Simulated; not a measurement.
# Rb8Se12, r2SCAN: a self-consistent calculation at fixed positions

Program: an electronic-structure code (development build), plane waves with its own PAW datasets. The cell is disordered. It was generated, and needn't be a real material.

## Input

Lengths are in Å, energies in eV and positions fractional. Keys for the starting density, mixing and convergence are left out.

```yaml
crystal:
  lattice:
    - [9.602177, -0.998027, 0.273603]
    - [0.503755, 9.138761, -1.487979]
    - [-0.835624, -1.299558, 8.140042]
  atoms:
    - { symbol: Rb, position: [0.803165, 0.669062, 0.815049] }
    - { symbol: Rb, position: [0.583648, 0.271272, 0.752763] }
    - { symbol: Rb, position: [0.299645, 0.919286, 0.647168] }
    - { symbol: Rb, position: [0.884287, 0.297479, 0.461753] }
    - { symbol: Se, position: [0.511646, 0.885284, 0.339123] }
    - { symbol: Se, position: [0.567623, 0.480393, 0.497115] }
    - { symbol: Se, position: [0.139425, 0.575645, 0.556363] }
    - { symbol: Se, position: [0.315446, 0.913385, 0.06256] }
    - { symbol: Se, position: [0.635595, 0.42219, 0.174853] }
    - { symbol: Se, position: [0.307358, 0.342444, 0.977294] }
    - { symbol: Se, position: [0.640564, 0.898759, 0.642601] }
    - { symbol: Se, position: [0.129348, 0.222717, 0.700909] }
    - { symbol: Se, position: [0.903243, 0.013683, 0.756493] }
    - { symbol: Se, position: [0.731412, 0.715839, 0.337731] }
    - { symbol: Se, position: [0.421414, 0.634282, 0.756916] }
    - { symbol: Se, position: [0.134838, 0.603883, 0.890276] }
    - { symbol: Rb, position: [0.642596, 0.04437, 0.071383] }
    - { symbol: Rb, position: [0.948224, 0.366446, 0.031702] }
    - { symbol: Rb, position: [0.030377, 0.859544, 0.249559] }
    - { symbol: Rb, position: [0.275664, 0.258079, 0.334512] }
kpoints:
  mp_grid: { grid: [2, 2, 3], shift: [0.5, 0.5, 0.5] }
magnetization:
  spin_polarized: false
scf:
  occupations: { method: fermi_dirac }
  lower_state_search: "off"
hamiltonian:
  pseudopotentials: { kind: paw }
  xc: r2scan
basis:
  ecutwfc: 500
```

## Result

- Free energy: -91969.7087 eV per cell, -4598.4854 eV per atom (its zero depends on the PAW datasets)
- Energy extrapolated to zero smearing: -91969.4668 eV per cell
- Valence electrons: 264
- k-points at the start of the run: 6
- Spin: not polarised

Electrons near each atom are the smooth valence density's integral over a sphere (radii in Å: Rb 1.40, Se 1.40). The spheres may overlap, only waves up to 11 Å⁻¹ are summed, and the values aren't ionic charges.

| Atom | Electrons |
|---|---|
| Rb 1 | 7.47 |
| Rb 2 | 7.48 |
| Rb 3 | 7.50 |
| Rb 4 | 7.46 |
| Se 5 | 14.77 |
| Se 6 | 14.90 |
| Se 7 | 14.83 |
| Se 8 | 14.82 |
| Se 9 | 14.89 |
| Se 10 | 14.77 |
| Se 11 | 14.90 |
| Se 12 | 14.87 |
| Se 13 | 14.82 |
| Se 14 | 14.78 |
| Se 15 | 14.72 |
| Se 16 | 14.77 |
| Rb 17 | 7.48 |
| Rb 18 | 7.49 |
| Rb 19 | 7.46 |
| Rb 20 | 7.48 |

Long-wave Fourier components of the smooth valence density, as the integral over the cell of the density times exp(-iG·r), in electrons:

| h k l | d, Å | Re | Im |
|---|---|---|---|
| 1 0 0 | 9.616 | -24.6 | -6.79 |
| 0 1 0 | 8.768 | -14.8 | 16.9 |
| 0 0 1 | 7.833 | -8.69 | 28.3 |
| 0 1 -1 | 7.082 | -0.38 | -14.5 |
| 1 -1 0 | 6.732 | 9.71 | 23.8 |
| 1 0 -1 | 6.316 | -14.2 | -46.1 |
| 1 1 0 | 6.252 | -10.6 | -5.77 |
| 1 0 1 | 5.856 | 30.8 | -0.95 |
| 1 1 -1 | 5.729 | 29.7 | 2.13 |
| 1 -1 1 | 5.676 | -57.3 | -12.1 |
| 0 1 1 | 5.085 | 4.76 | -15.6 |
| 2 0 0 | 4.808 | -10.0 | -33.8 |
| 1 -1 -1 | 4.679 | 27.2 | -21.1 |
| 0 2 -1 | 4.490 | -44.8 | 2.31 |

This state isn't known to be the ground state.
